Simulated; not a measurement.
# Be2Sn, a composed functional: a self-consistent calculation at fixed positions

Program: an electronic-structure code (development build), plane waves with its own PAW datasets. The cell is a known structure type with other elements put in, then strained and with its atoms displaced. It was generated, and needn't be a real material.

## Input

Lengths are in Å, energies in eV and positions fractional. Keys for the starting density, mixing and convergence are left out.

```yaml
crystal:
  lattice:
    - [-0.000679, 2.60665, 2.580138]
    - [2.613833, -0.009126, 2.588585]
    - [2.613021, 2.614285, -0.008315]
  atoms:
    - { symbol: Be, position: [0.247158, 0.205025, 0.306571] }
    - { symbol: Be, position: [0.784179, 0.713371, 0.719539] }
    - { symbol: Sn, position: [0.962519, 0.955427, 0.026048] }
kpoints:
  mp_grid: { grid: [6, 6, 6], shift: [0.5, 0.5, 0.0] }
magnetization:
  spin_polarized: false
scf:
  occupations: { method: cold, width: 0.0229 }
  lower_state_search: "off"
hamiltonian:
  pseudopotentials: { kind: paw }
  xc: { exchange: rpbe, correlation: lyp }
basis:
  ecutwfc: 420
```

## Result

- Free energy: -6211.9586 eV per cell, -2070.6529 eV per atom (its zero depends on the PAW datasets)
- Energy extrapolated to zero smearing: -6211.9586 eV per cell
- Valence electrons: 18
- k-points at the start of the run: 108
- Spin: not polarised

Electrons near each atom are the smooth valence density's integral over a sphere (radii in Å: Be 1.31, Sn 1.40). The spheres may overlap, only waves up to 11 Å⁻¹ are summed, and the values aren't ionic charges.

| Atom | Electrons |
|---|---|
| Be 1 | 2.58 |
| Be 2 | 2.60 |
| Sn 3 | 13.20 |

Long-wave Fourier components of the smooth valence density, as its integral over the cell times exp(-iG·r), in electrons:

| h k l | d, Å | Re | Im |
|---|---|---|---|
| 0 1 0 | 3.016 | 8.00 | 2.30 |
| 0 0 1 | 3.015 | 7.77 | -1.32 |
| 1 0 0 | 3.003 | 8.19 | 1.92 |
| 1 1 1 | 3.002 | 7.92 | 2.87 |
| 1 0 1 | 2.615 | 6.36 | 0.70 |
| 0 1 1 | 2.614 | 6.35 | 0.69 |
| 1 1 0 | 2.588 | 5.39 | 3.43 |
| 1 -1 0 | 1.849 | 4.61 | -0.23 |
| 1 1 2 | 1.848 | 4.48 | 0.83 |
| 0 1 -1 | 1.846 | 4.09 | 1.95 |
| 1 2 1 | 1.839 | 3.70 | 2.68 |
| 1 0 -1 | 1.839 | 4.15 | 1.74 |
| 2 1 1 | 1.834 | 3.81 | 2.49 |
| 1 -1 1 | 1.578 | 3.44 | -0.69 |

This state isn't known to be the ground state.
